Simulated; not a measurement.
# Ca2I4, Hartree-Fock: a self-consistent calculation at fixed positions

Program: an electronic-structure code (development build), plane waves with its own PAW datasets. The cell is a known structure type with other elements put in, at an estimated volume. It was generated, and needn't be a real material.

## Input

Lengths are in Å, energies in eV and positions fractional. Keys for the starting density, mixing and convergence are left out.

```yaml
crystal:
  lattice:
    - [5.010762, 0.0, 0.0]
    - [2.505381, -9.104608, 0.0]
    - [0.0, 0.0, -4.92083]
  atoms:
    - { symbol: Ca, position: [0.0974, 0.8052, 0.75] }
    - { symbol: Ca, position: [0.9026, 0.1948, 0.25] }
    - { symbol: I, position: [0.4342, 0.1316, 0.75] }
    - { symbol: I, position: [0.5658, 0.8684, 0.25] }
    - { symbol: I, position: [0.7449, 0.5102, 0.75] }
    - { symbol: I, position: [0.2551, 0.4898, 0.25] }
kpoints:
  mp_grid: { grid: [2, 1, 2], shift: [0, 0, 0] }
magnetization:
  spin_polarized: false
scf:
  occupations: { method: fermi_dirac }
hamiltonian:
  pseudopotentials: { kind: paw }
  xc: hf
total_charge: -2
basis:
  ecutwfc: 420
```

## Result

The hybrid ran on the mesh above. Its free energy and density were then corrected to a 4×2×4 mesh, by adding the change that a PBE run showed between the two meshes.

- Free energy: -33386.7866 eV per cell, -5564.4644 eV per atom (its zero depends on the PAW datasets)
- Valence electrons: 90
- k-points at the start of the run: 4
- Spin: not polarised

Electrons near each atom are the smooth valence density's integral over a sphere (radii in Å: Ca 1.40, I 1.40). The spheres may overlap, only waves up to 11 Å⁻¹ are summed, and the values aren't ionic charges.

| Atom | Electrons |
|---|---|
| Ca 1 | 8.22 |
| Ca 2 | 8.22 |
| I 3 | 15.24 |
| I 4 | 15.24 |
| I 5 | 15.29 |
| I 6 | 15.29 |

Long-wave Fourier components of the smooth valence density, as its integral over the cell times exp(-iG·r), in electrons:

| h k l | d, Å | Re | Im |
|---|---|---|---|
| 0 1 0 | 9.105 | -4.17 | 0.00 |
| 1 0 0 | 4.831 | -13.7 | 0.00 |
| 1 1 0 | 4.831 | -13.7 | 0.00 |
| 0 2 0 | 4.552 | 13.7 | 0.00 |
| 0 1 1 | 4.329 | 4.52 | 0.00 |
| 0 1 -1 | 4.329 | -4.52 | 0.00 |
| 1 2 0 | 3.864 | -8.68 | 0.00 |
| 1 -1 0 | 3.864 | -8.69 | 0.00 |
| 1 0 1 | 3.447 | -6.67 | 0.00 |
| 1 0 -1 | 3.447 | 6.67 | 0.00 |
| 1 1 1 | 3.447 | 6.66 | 0.00 |
| 1 1 -1 | 3.447 | -6.66 | 0.00 |
| 0 2 1 | 3.342 | 17.4 | 0.00 |
| 0 2 -1 | 3.342 | -17.4 | 0.00 |

This state isn't known to be the ground state.
